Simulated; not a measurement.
# PB, PBE: a self-consistent calculation at fixed positions

Program: an electronic-structure code (development build), plane waves with its own PAW datasets. The cell is a known structure type with other elements put in, at an estimated volume. It was generated, and needn't be a real material.

## Input

Lengths are in Å, energies in eV and positions fractional. Keys for the starting density, mixing and convergence are left out.

```yaml
crystal:
  lattice:
    - [0.0, 2.378372, 2.378372]
    - [2.378372, 0.0, 2.378372]
    - [2.378372, 2.378372, 0.0]
  atoms:
    - { symbol: P, position: [0.25, 0.25, 0.25] }
    - { symbol: B, position: [0.0, 0.0, 0.0] }
kpoints:
  mp_grid: { grid: [7, 7, 7], shift: [0.0, 0.0, 0.0] }
magnetization:
  spin_polarized: false
scf:
  occupations: { method: methfessel_paxton, width: 0.053 }
  lower_state_search: "off"
hamiltonian:
  pseudopotentials: { kind: paw }
  xc: pbe
basis:
  ecutwfc: 420
```

## Result

- Free energy: -912.2444 eV per cell, -456.1222 eV per atom (its zero depends on the PAW datasets)
- Energy extrapolated to zero smearing: -912.2444 eV per cell
- Valence electrons: 8
- k-points at the start of the run: 20
- Spin: not polarised

Electrons near each atom are the smooth valence density's integral over a sphere (radii in Å: P 1.39, B 1.15). The spheres may overlap, only waves up to 11 Å⁻¹ are summed, and the values aren't ionic charges.

| Atom | Electrons |
|---|---|
| P 1 | 4.87 |
| B 2 | 2.95 |

Long-wave Fourier components of the smooth valence density, as its integral over the cell times exp(-iG·r), in electrons:

| h k l | d, Å | Re | Im |
|---|---|---|---|
| 0 0 1 | 2.746 | 1.23 | -1.43 |
| 0 1 0 | 2.746 | 1.23 | -1.43 |
| 1 0 0 | 2.746 | 1.23 | -1.43 |
| 1 1 1 | 2.746 | 1.23 | 1.43 |
| 0 1 1 | 2.378 | -0.05 | 0.00 |
| 1 0 1 | 2.378 | -0.05 | 0.00 |
| 1 1 0 | 2.378 | -0.05 | 0.00 |
| 0 1 -1 | 1.682 | 0.11 | 0.00 |
| 1 0 -1 | 1.682 | 0.11 | 0.00 |
| 1 1 2 | 1.682 | 0.11 | 0.00 |
| 1 2 1 | 1.682 | 0.11 | 0.00 |
| 1 -1 0 | 1.682 | 0.11 | 0.00 |
| 2 1 1 | 1.682 | 0.11 | 0.00 |
| 0 1 2 | 1.434 | -0.07 | -0.26 |

This state isn't known to be the ground state.
